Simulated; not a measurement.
# Al2LuGe2Cl, r2SCAN0: a self-consistent calculation at fixed positions

Program: an electronic-structure code (development build), plane waves with its own PAW datasets. The cell is a crystal's, with a point defect. It was generated, and needn't be a real material.

## Input

Lengths are in Å, energies in eV and positions fractional. Keys for the starting density, mixing and convergence are left out.

```yaml
crystal:
  lattice:
    - [4.565583, 0.003446, -0.008503]
    - [-2.279807, 3.949341, 0.004162]
    - [-0.013521, -0.000164, 7.280149]
  atoms:
    - { symbol: Al, position: [0.413073, 0.733951, 0.621542] }
    - { symbol: Al, position: [0.630413, 0.360489, 0.358203] }
    - { symbol: Lu, position: [0.998032, 0.04195, 0.029453] }
    - { symbol: Ge, position: [0.437072, 0.737581, 0.279464] }
    - { symbol: Ge, position: [0.654539, 0.302917, 0.74055] }
    - { symbol: Cl, position: [0.071124, 0.931055, 0.508379] }
kpoints:
  mp_grid: { grid: [3, 3, 2], shift: [0, 0, 0] }
magnetization:
  spin_polarized: false
scf:
  occupations: { method: fermi_dirac }
hamiltonian:
  pseudopotentials: { kind: paw }
  xc: r2scan0
basis:
  ecutwfc: 500
```

## Result

The hybrid ran on the mesh above. Its free energy and density were then corrected to a 5×5×3 mesh, by adding the change that an r2SCAN run showed between the two meshes.

- Free energy: -25506.1651 eV per cell, -4251.0275 eV per atom (its zero depends on the PAW datasets)
- Valence electrons: 66
- k-points at the start of the run: 10
- Spin: not polarised

Electrons near each atom are the smooth valence density's integral over a sphere (radii in Å: Al 1.40, Lu 1.40, Ge 1.40, Cl 1.28). The spheres may overlap, only waves up to 11 Å⁻¹ are summed, and the values aren't ionic charges.

| Atom | Electrons |
|---|---|
| Al 1 | 2.12 |
| Al 2 | 2.02 |
| Lu 3 | 22.51 |
| Ge 4 | 13.17 |
| Ge 5 | 12.95 |
| Cl 6 | 6.43 |

Long-wave Fourier components of the smooth valence density, as its integral over the cell times exp(-iG·r), in electrons:

| h k l | d, Å | Re | Im |
|---|---|---|---|
| 0 0 1 | 7.280 | 10.1 | -3.83 |
| 1 0 0 | 3.956 | 5.41 | 3.37 |
| 0 1 0 | 3.951 | 17.7 | -2.27 |
| 1 -1 0 | 3.951 | 10.9 | 3.33 |
| 0 0 2 | 3.640 | 0.96 | -4.67 |
| 1 0 -1 | 3.481 | 29.1 | 1.81 |
| 1 -1 -1 | 3.477 | -2.35 | 13.1 |
| 0 1 -1 | 3.473 | -4.06 | -2.65 |
| 0 1 1 | 3.473 | 32.7 | -13.3 |
| 1 0 1 | 3.471 | 5.58 | 2.56 |
| 1 -1 1 | 3.468 | 34.2 | 0.34 |
| 1 0 -2 | 2.683 | 28.4 | 3.13 |
| 1 -1 -2 | 2.681 | 26.4 | 7.03 |
| 0 1 -2 | 2.677 | 25.9 | 3.39 |

This state isn't known to be the ground state.
